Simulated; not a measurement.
# CsP3Zn4, PBE: a self-consistent calculation at fixed positions

Program: an electronic-structure code (development build), plane waves with its own PAW datasets. The cell is strained, with displaced atoms. It was generated, and needn't be a real material.

## Input

Lengths are in Å, energies in eV and positions fractional. Keys for the starting density, mixing and convergence are left out.

```yaml
crystal:
  lattice:
    - [4.040617, -0.001165, -0.002048]
    - [-0.001165, 4.04876, 0.001158]
    - [-0.00518, 0.002928, 10.240435]
  atoms:
    - { symbol: Cs, position: [0.019046, 0.068959, 0.477695] }
    - { symbol: P, position: [0.509494, 0.479563, 0.296941] }
    - { symbol: P, position: [0.485935, 0.509137, 0.711859] }
    - { symbol: P, position: [0.007206, 0.012824, 0.998766] }
    - { symbol: Zn, position: [0.975953, 0.492652, 0.15554] }
    - { symbol: Zn, position: [0.618303, 0.060315, 0.134106] }
    - { symbol: Zn, position: [0.010642, 0.515012, 0.829873] }
    - { symbol: Zn, position: [0.510972, 0.946192, 0.857303] }
kpoints:
  mp_grid: { grid: [5, 5, 2], shift: [0.0, 0.0, 0.0] }
magnetization:
  spin_polarized: false
scf:
  occupations: { method: fermi_dirac }
  lower_state_search: "off"
hamiltonian:
  pseudopotentials: { kind: paw }
  xc: pbe
basis:
  ecutwfc: 420
```

## Result

- Free energy: -21214.7863 eV per cell, -2651.8483 eV per atom (its zero depends on the PAW datasets)
- Energy extrapolated to zero smearing: -21214.7754 eV per cell
- Valence electrons: 72
- k-points at the start of the run: 26
- Spin: not polarised

Electrons near each atom are the smooth valence density's integral over a sphere (radii in Å: Cs 1.40, P 1.39, Zn 1.40). The spheres may overlap, only waves up to 11 Å⁻¹ are summed, and the values aren't ionic charges.

| Atom | Electrons |
|---|---|
| Cs 1 | 6.71 |
| P 2 | 4.47 |
| P 3 | 4.58 |
| P 4 | 4.84 |
| Zn 5 | 11.41 |
| Zn 6 | 11.59 |
| Zn 7 | 11.39 |
| Zn 8 | 11.39 |

Long-wave Fourier components of the smooth valence density, as its integral over the cell times exp(-iG·r), in electrons:

| h k l | d, Å | Re | Im |
|---|---|---|---|
| 0 0 1 | 10.240 | 21.0 | -0.08 |
| 0 0 2 | 5.120 | -9.97 | 0.98 |
| 0 1 0 | 4.049 | 0.11 | -2.35 |
| 1 0 0 | 4.041 | 4.09 | 7.24 |
| 0 1 1 | 3.766 | -5.16 | 0.87 |
| 0 1 -1 | 3.764 | 8.64 | 2.05 |
| 1 0 -1 | 3.760 | -7.17 | 7.81 |
| 1 0 1 | 3.757 | 5.38 | 3.25 |
| 0 0 3 | 3.413 | -30.9 | -5.43 |
| 0 1 2 | 3.177 | 7.16 | -0.54 |
| 0 1 -2 | 3.175 | 20.0 | -3.36 |
| 1 0 -2 | 3.174 | -3.39 | 0.68 |
| 1 0 2 | 3.170 | 10.4 | -3.40 |
| 1 -1 0 | 2.861 | -24.1 | 5.94 |

This state isn't known to be the ground state.
